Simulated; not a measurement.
# CaTl3, a composed functional: a self-consistent calculation at fixed positions

Program: an electronic-structure code (development build), plane waves with its own PAW datasets. The cell matches entry 5910146 of the Crystallography Open Database, at 0.974 times its volume per atom.

## Input

Lengths are in Å, energies in eV and positions fractional. Keys for the starting density, mixing and convergence are left out.

```yaml
crystal:
  lattice:
    - [4.751782, 0.0, 0.0]
    - [0.0, 4.751782, 0.0]
    - [0.0, 0.0, 4.751782]
  atoms:
    - { symbol: Ca, position: [0.0, 0.0, 0.0] }
    - { symbol: Tl, position: [0.0, 0.5, 0.5] }
    - { symbol: Tl, position: [0.5, 0.0, 0.5] }
    - { symbol: Tl, position: [0.5, 0.5, 0.0] }
kpoints:
  mp_grid: { grid: [4, 4, 4], shift: [0.5, 0.5, 0.5] }
magnetization:
  spin_polarized: false
scf:
  occupations: { method: fermi_dirac }
  lower_state_search: "off"
hamiltonian:
  pseudopotentials: { kind: paw }
  xc: { exchange: r2scan, correlation: pbe }
basis:
  ecutwfc: 500
```

## Result

- Free energy: -36192.8895 eV per cell, -9048.2224 eV per atom (its zero depends on the PAW datasets)
- Energy extrapolated to zero smearing: -36192.8406 eV per cell
- Valence electrons: 49
- k-points at the start of the run: 4
- Spin: not polarised

Electrons near each atom are the smooth valence density's integral over a sphere (radii in Å: Ca 1.40, Tl 1.40). The spheres may overlap, only waves up to 11 Å⁻¹ are summed, and the values aren't ionic charges.

| Atom | Electrons |
|---|---|
| Ca 1 | 8.41 |
| Tl 2 | 11.31 |
| Tl 3 | 11.31 |
| Tl 4 | 11.31 |

Long-wave Fourier components of the smooth valence density, as its integral over the cell times exp(-iG·r), in electrons:

| h k l | d, Å | Re | Im |
|---|---|---|---|
| 0 0 1 | 4.752 | -2.36 | 0.00 |
| 0 1 0 | 4.752 | -2.36 | 0.00 |
| 1 0 0 | 4.752 | -2.36 | 0.00 |
| 0 1 1 | 3.360 | -1.74 | 0.00 |
| 0 1 -1 | 3.360 | -1.74 | 0.00 |
| 1 0 1 | 3.360 | -1.74 | 0.00 |
| 1 0 -1 | 3.360 | -1.74 | 0.00 |
| 1 1 0 | 3.360 | -1.74 | 0.00 |
| 1 -1 0 | 3.360 | -1.74 | 0.00 |
| 1 1 1 | 2.743 | 23.8 | 0.00 |
| 1 1 -1 | 2.743 | 23.8 | 0.00 |
| 1 -1 1 | 2.743 | 23.8 | 0.00 |
| 1 -1 -1 | 2.743 | 23.8 | 0.00 |
| 0 0 2 | 2.376 | 19.8 | 0.00 |

This state isn't known to be the ground state.
